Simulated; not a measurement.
# HfPd3, r2SCAN: a self-consistent calculation at fixed positions

Program: an electronic-structure code (development build), plane waves with its own PAW datasets. The cell is a known structure type with other elements put in, at an estimated volume. It was generated, and needn't be a real material.

## Input

Lengths are in Å, energies in eV and positions fractional. Keys for the starting density, mixing and convergence are left out.

```yaml
crystal:
  lattice:
    - [3.949753, 0.0, 0.0]
    - [0.0, 3.949753, 0.0]
    - [0.0, 0.0, 3.949753]
  atoms:
    - { symbol: Hf, position: [0.0, 0.0, 0.0] }
    - { symbol: Pd, position: [0.0, 0.5, 0.5] }
    - { symbol: Pd, position: [0.5, 0.0, 0.5] }
    - { symbol: Pd, position: [0.5, 0.5, 0.0] }
kpoints:
  mp_grid: { grid: [5, 5, 5], shift: [0.5, 0.5, 0.5] }
magnetization:
  spin_polarized: false
scf:
  occupations: { method: gaussian, width: 0.1467 }
  lower_state_search: "off"
hamiltonian:
  pseudopotentials: { kind: paw }
  xc: r2scan
basis:
  ecutwfc: 500
```

## Result

- Free energy: -36693.7665 eV per cell, -9173.4416 eV per atom (its zero depends on the PAW datasets)
- Energy extrapolated to zero smearing: -36693.7582 eV per cell
- Valence electrons: 80
- k-points at the start of the run: 10
- Spin: not polarised

Electrons near each atom are the smooth valence density's integral over a sphere (radii in Å: Hf 1.40, Pd 1.40). The spheres may overlap, only waves up to 11 Å⁻¹ are summed, and the values aren't ionic charges.

| Atom | Electrons |
|---|---|
| Hf 1 | 24.02 |
| Pd 2 | 17.56 |
| Pd 3 | 17.56 |
| Pd 4 | 17.56 |

Long-wave Fourier components of the smooth valence density, as the integral over the cell of the density times exp(-iG·r), in electrons:

| h k l | d, Å | Re | Im |
|---|---|---|---|
| 0 0 1 | 3.950 | 6.22 | 0.00 |
| 0 1 0 | 3.950 | 6.22 | 0.00 |
| 1 0 0 | 3.950 | 6.22 | 0.00 |
| 0 1 1 | 2.793 | 5.52 | 0.00 |
| 0 1 -1 | 2.793 | 5.52 | 0.00 |
| 1 0 1 | 2.793 | 5.52 | 0.00 |
| 1 0 -1 | 2.793 | 5.52 | 0.00 |
| 1 1 0 | 2.793 | 5.52 | 0.00 |
| 1 -1 0 | 2.793 | 5.52 | 0.00 |
| 1 1 1 | 2.280 | 40.4 | 0.00 |
| 1 1 -1 | 2.280 | 40.4 | 0.00 |
| 1 -1 1 | 2.280 | 40.4 | 0.00 |
| 1 -1 -1 | 2.280 | 40.4 | 0.00 |
| 0 0 2 | 1.975 | 33.7 | 0.00 |

This state isn't known to be the ground state.
